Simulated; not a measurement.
# Li4Zn2Sn2Se8, LDA: a self-consistent calculation at fixed positions

Program: an electronic-structure code (development build), plane waves with its own PAW datasets. The cell is a slab in vacuum. It was generated, and needn't be a real material.

## Input

Lengths are in Å, energies in eV and positions fractional. Keys for the starting density, mixing and convergence are left out.

```yaml
crystal:
  lattice:
    - [6.709879, 0.0, 0.0]
    - [0.055419, 7.049448, 0.0]
    - [0.0, 0.0, 20.90460524]
  atoms:
    - { symbol: Li, position: [0.363139, 0.155348, 0.6569828] }
    - { symbol: Li, position: [0.876255, 0.833669, 0.45025086] }
    - { symbol: Li, position: [0.362857, 0.656342, 0.54829707] }
    - { symbol: Li, position: [0.861783, 0.329814, 0.3430172] }
    - { symbol: Zn, position: [0.37384, 0.677944, 0.35040032] }
    - { symbol: Zn, position: [0.857117, 0.32253, 0.5525184] }
    - { symbol: Sn, position: [0.855066, 0.830048, 0.65678794] }
    - { symbol: Sn, position: [0.36326, 0.172803, 0.4512008] }
    - { symbol: Se, position: [0.476718, 0.812948, 0.65363365] }
    - { symbol: Se, position: [0.990611, 0.176918, 0.4524374] }
    - { symbol: Se, position: [0.482927, 0.351238, 0.35276487] }
    - { symbol: Se, position: [0.985879, 0.655103, 0.55164153] }
    - { symbol: Se, position: [0.490316, 0.847212, 0.44967283] }
    - { symbol: Se, position: [0.98343, 0.165179, 0.65287107] }
    - { symbol: Se, position: [0.989833, 0.666947, 0.35083594] }
    - { symbol: Se, position: [0.494219, 0.322611, 0.55556495] }
kpoints:
  mp_grid: { grid: [3, 3, 1], shift: [0.5, 0.5, 0.0] }
magnetization:
  spin_polarized: false
scf:
  occupations: { method: fermi_dirac }
hamiltonian:
  pseudopotentials: { kind: paw }
  xc: lda
basis:
  ecutwfc: 420
efield:
  axis: 3
  dipole_correction: true
  amplitude: -0.107
```

## Result

- Free energy: -62131.6804 eV per cell, -3883.2300 eV per atom (its zero depends on the PAW datasets)
- Energy extrapolated to zero smearing: -62131.5870 eV per cell
- Valence electrons: 192
- k-points at the start of the run: 5
- Spin: not polarised

Electrons near each atom are the smooth valence density's integral over a sphere (radii in Å: Li 1.40, Zn 1.40, Sn 1.40, Se 1.40). The spheres may overlap, only waves up to 11 Å⁻¹ are summed, and the values aren't ionic charges.

| Atom | Electrons |
|---|---|
| Li 1 | 2.64 |
| Li 2 | 2.80 |
| Li 3 | 2.79 |
| Li 4 | 2.59 |
| Zn 5 | 11.09 |
| Zn 6 | 11.28 |
| Sn 7 | 12.21 |
| Sn 8 | 12.38 |
| Se 9 | 14.95 |
| Se 10 | 15.06 |
| Se 11 | 15.03 |
| Se 12 | 14.97 |
| Se 13 | 15.07 |
| Se 14 | 15.01 |
| Se 15 | 14.88 |
| Se 16 | 15.06 |

Long-wave Fourier components of the smooth valence density, as the integral over the cell of the density times exp(-iG·r), in electrons:

| h k l | d, Å | Re | Im |
|---|---|---|---|
| 0 0 1 | 20.905 | -145 | 3.07 |
| 0 0 2 | 10.452 | 43.5 | -1.44 |
| 0 1 0 | 7.049 | -0.70 | -0.27 |
| 0 0 3 | 6.968 | 33.9 | -3.07 |
| 1 0 0 | 6.710 | -0.98 | 0.51 |
| 0 1 1 | 6.680 | 0.05 | 28.4 |
| 0 1 -1 | 6.680 | 1.02 | -14.0 |
| 1 0 1 | 6.389 | -14.5 | 12.8 |
| 1 0 -1 | 6.389 | 16.8 | -12.6 |
| 0 1 2 | 5.844 | 0.04 | -34.7 |
| 0 1 -2 | 5.844 | 0.87 | -6.22 |
| 1 0 2 | 5.646 | 19.8 | -18.0 |
| 1 0 -2 | 5.646 | -21.7 | 16.0 |
| 0 0 4 | 5.226 | -40.7 | 4.50 |

This state isn't known to be the ground state.
